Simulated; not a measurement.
# Dy4Ge4V2, r2SCAN: a self-consistent calculation at fixed positions

Program: an electronic-structure code (development build), plane waves with its own PAW datasets. The cell is a known structure type with other elements put in, then strained and with its atoms displaced. It was generated, and needn't be a real material.

## Input

Lengths are in Å, energies in eV and positions fractional. Keys for the starting density, mixing and convergence are left out.

```yaml
crystal:
  lattice:
    - [7.034089, 0.00548, 0.030994]
    - [0.00548, 7.090909, 0.008888]
    - [0.018948, 0.005433, 4.265564]
  atoms:
    - { symbol: Dy, position: [0.18494, 0.673036, 0.505023] }
    - { symbol: Dy, position: [0.322783, 0.204158, 0.474248] }
    - { symbol: Dy, position: [0.851125, 0.294024, 0.523849] }
    - { symbol: Dy, position: [0.671017, 0.857249, 0.480128] }
    - { symbol: Ge, position: [0.643959, 0.145354, 0.057106] }
    - { symbol: Ge, position: [0.851746, 0.627011, 0.016262] }
    - { symbol: Ge, position: [0.356702, 0.838686, 0.027492] }
    - { symbol: Ge, position: [0.113616, 0.356881, 0.991736] }
    - { symbol: V, position: [0.028827, 0.008325, 0.037484] }
    - { symbol: V, position: [0.500796, 0.515091, 0.962744] }
kpoints:
  mp_grid: { grid: [3, 3, 4], shift: [0.0, 0.5, 0.5] }
magnetization:
  spin_polarized: false
scf:
  occupations: { method: fermi_dirac, width: 0.0502 }
  lower_state_search: standard
hamiltonian:
  pseudopotentials: { kind: paw }
  xc: r2scan
basis:
  ecutwfc: 500
```

## Result

- Free energy: -65502.7392 eV per cell, -6550.2739 eV per atom (its zero depends on the PAW datasets)
- Energy extrapolated to zero smearing: -65502.5291 eV per cell
- Valence electrons: 162
- k-points at the start of the run: 18
- Spin: not polarised

Electrons near each atom are the smooth valence density's integral over a sphere (radii in Å: Dy 1.40, Ge 1.40, V 1.40). The spheres may overlap, only waves up to 11 Å⁻¹ are summed, and the values aren't ionic charges.

| Atom | Electrons |
|---|---|
| Dy 1 | 17.91 |
| Dy 2 | 17.88 |
| Dy 3 | 17.96 |
| Dy 4 | 17.88 |
| Ge 5 | 13.18 |
| Ge 6 | 13.06 |
| Ge 7 | 13.25 |
| Ge 8 | 13.29 |
| V 9 | 11.89 |
| V 10 | 11.88 |

Long-wave Fourier components of the smooth valence density, as its integral over the cell times exp(-iG·r), in electrons:

| h k l | d, Å | Re | Im |
|---|---|---|---|
| 0 1 0 | 7.091 | 0.77 | -4.23 |
| 1 0 0 | 7.034 | 2.61 | -2.50 |
| 1 1 0 | 4.998 | -7.36 | -1.65 |
| 1 -1 0 | 4.990 | -13.3 | 12.0 |
| 0 0 1 | 4.265 | 3.47 | -8.29 |
| 1 0 1 | 3.662 | 1.01 | 3.76 |
| 0 1 1 | 3.659 | -4.40 | -5.78 |
| 0 1 -1 | 3.651 | -5.03 | 13.9 |
| 1 0 -1 | 3.633 | -0.16 | -0.81 |
| 0 2 0 | 3.545 | -26.6 | -1.97 |
| 2 0 0 | 3.517 | -18.5 | -1.22 |
| 1 1 1 | 3.257 | 15.4 | -6.49 |
| 1 -1 1 | 3.249 | 7.74 | -7.33 |
| 1 -1 -1 | 3.235 | 12.7 | -8.63 |

This state isn't known to be the ground state.
